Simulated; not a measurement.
# Fe2Li2Br2, a composed functional: a self-consistent calculation at fixed positions

Program: an electronic-structure code (development build), plane waves with its own PAW datasets. The cell is a known structure type with other elements put in, at an estimated volume. It was generated, and needn't be a real material.

## Input

Lengths are in Å, energies in eV and positions fractional. Keys for the starting density, mixing and convergence are left out.

```yaml
crystal:
  lattice:
    - [4.185272, 0.0, 0.0]
    - [0.0, 4.185272, 0.0]
    - [0.0, 0.0, 6.979695]
  atoms:
    - { symbol: Fe, position: [0.0, 0.0, 0.0] }
    - { symbol: Fe, position: [0.5, 0.5, 0.0] }
    - { symbol: Li, position: [0.5, 0.0, 0.659] }
    - { symbol: Li, position: [0.0, 0.5, 0.341] }
    - { symbol: Br, position: [0.5, 0.0, 0.219] }
    - { symbol: Br, position: [0.0, 0.5, 0.781] }
kpoints:
  mp_grid: { grid: [4, 4, 3], shift: [0.0, 0.0, 0.0] }
magnetization:
  spin_polarized: false
scf:
  occupations: { method: fermi_dirac }
  lower_state_search: "off"
hamiltonian:
  pseudopotentials: { kind: paw }
  xc:
    exchange: { pbe: { weight: 1.0, kappa: 0.872, mu: 0.2655 } }
    correlation: pbesol
basis:
  ecutwfc: 420
```

## Result

- Free energy: -15044.8430 eV per cell, -2507.4738 eV per atom (its zero depends on the PAW datasets)
- Energy extrapolated to zero smearing: -15044.6431 eV per cell
- Valence electrons: 52
- k-points at the start of the run: 12
- Spin: not polarised

Electrons near each atom are the smooth valence density's integral over a sphere (radii in Å: Fe 1.40, Li 1.40, Br 1.40). The spheres may overlap, only waves up to 11 Å⁻¹ are summed, and the values aren't ionic charges.

| Atom | Electrons |
|---|---|
| Fe 1 | 15.42 |
| Fe 2 | 15.42 |
| Li 3 | 2.38 |
| Li 4 | 2.38 |
| Br 5 | 6.16 |
| Br 6 | 6.16 |

Long-wave Fourier components of the smooth valence density, as its integral over the cell times exp(-iG·r), in electrons:

| h k l | d, Å | Re | Im |
|---|---|---|---|
| 0 0 1 | 6.980 | 29.4 | 0.00 |
| 0 1 1 | 3.589 | 0.00 | -3.89 |
| 0 1 -1 | 3.589 | 0.00 | 3.89 |
| 1 0 1 | 3.589 | 0.00 | 3.89 |
| 1 0 -1 | 3.589 | 0.00 | -3.89 |
| 0 0 2 | 3.490 | 16.5 | 0.00 |
| 1 1 0 | 2.959 | 13.7 | 0.00 |
| 1 -1 0 | 2.959 | 13.7 | 0.00 |
| 1 1 1 | 2.725 | 22.6 | 0.00 |
| 1 1 -1 | 2.725 | 22.6 | 0.00 |
| 1 -1 1 | 2.725 | 22.6 | 0.00 |
| 1 -1 -1 | 2.725 | 22.6 | 0.00 |
| 0 1 2 | 2.680 | 0.00 | -4.58 |
| 0 1 -2 | 2.680 | 0.00 | 4.58 |

This state isn't known to be the ground state.
